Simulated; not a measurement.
# Sn3Rh3Er3, PBE: a self-consistent calculation at fixed positions

Program: an electronic-structure code (development build), plane waves with its own PAW datasets. The cell is strained, with displaced atoms. It was generated, and needn't be a real material.

## Input

Lengths are in Å, energies in eV and positions fractional. Keys for the starting density, mixing and convergence are left out.

```yaml
crystal:
  lattice:
    - [7.39693, -0.053249, -0.017604]
    - [-3.74458, 6.508343, -0.00264]
    - [-0.008697, -0.006527, 3.71346]
  atoms:
    - { symbol: Sn, position: [0.258784, 0.00142, 0.530744] }
    - { symbol: Sn, position: [0.726651, 0.734449, 0.523019] }
    - { symbol: Sn, position: [0.995621, 0.255334, 0.458765] }
    - { symbol: Rh, position: [0.669532, 0.314319, 0.48803], spin: 1.0 }
    - { symbol: Rh, position: [0.332202, 0.664282, 0.483922], spin: -1.0 }
    - { symbol: Er, position: [0.593323, 0.991962, 0.025249], spin: 3.0 }
    - { symbol: Er, position: [0.395099, 0.403092, 0.967399], spin: -3.0 }
    - { symbol: Er, position: [0.003276, 0.608076, 0.997843], spin: 3.0 }
    - { symbol: Rh, position: [0.988465, 0.988823, 0.984669], spin: -1.0 }
kpoints:
  mp_grid: { grid: [3, 3, 5], shift: [0.5, 0.0, 0.0] }
magnetization:
  spin_polarized: true
scf:
  occupations: { method: fermi_dirac }
hamiltonian:
  pseudopotentials: { kind: paw }
  xc: pbe
basis:
  ecutwfc: 420
```

## Result

- Free energy: -73549.6229 eV per cell, -8172.1803 eV per atom (its zero depends on the PAW datasets)
- Energy extrapolated to zero smearing: -73549.4155 eV per cell
- Valence electrons: 159
- k-points at the start of the run: 23
- Spin: collinear
- Total spin moment of the cell: about 2.7 μB

Electrons near each atom are the smooth valence density's integral over a sphere (radii in Å: Sn 1.40, Rh 1.40, Er 1.40). The spheres may overlap, only waves up to 11 Å⁻¹ are summed, and the values aren't ionic charges. The spin moments are the program's own, from other spheres that don't overlap.

| Atom | Electrons | Spin moment, μB |
|---|---|---|
| Sn 1 | 12.49 | 0.00 |
| Sn 2 | 12.52 | 0.00 |
| Sn 3 | 12.49 | 0.00 |
| Rh 4 | 16.34 | 0.02 |
| Rh 5 | 16.40 | 0.01 |
| Er 6 | 20.09 | 2.65 |
| Er 7 | 20.04 | -2.62 |
| Er 8 | 20.03 | 2.63 |
| Rh 9 | 16.56 | 0.01 |

Long-wave Fourier components of the smooth valence density, as its integral over the cell times exp(-iG·r), in electrons:

| h k l | d, Å | Re | Im |
|---|---|---|---|
| 0 1 0 | 6.481 | 0.19 | 2.07 |
| 1 -1 0 | 6.464 | -2.52 | 2.51 |
| 1 0 0 | 6.385 | -2.28 | -0.14 |
| 1 -2 0 | 3.754 | 4.02 | 10.6 |
| 0 0 1 | 3.713 | 7.79 | 0.74 |
| 1 1 0 | 3.708 | 5.68 | 16.3 |
| 2 -1 0 | 3.698 | 5.12 | -16.9 |
| 0 2 0 | 3.241 | 13.0 | -0.53 |
| 2 -2 0 | 3.232 | 17.4 | 3.63 |
| 0 1 -1 | 3.227 | 6.86 | 4.64 |
| 1 -1 -1 | 3.223 | 1.56 | -9.15 |
| 1 0 -1 | 3.218 | 3.42 | 0.05 |
| 0 1 1 | 3.217 | 3.68 | 1.79 |
| 1 -1 1 | 3.217 | 12.7 | 7.56 |

This state isn't known to be the ground state. An open f shell has many self-consistent states, and a run often ends in a higher one.
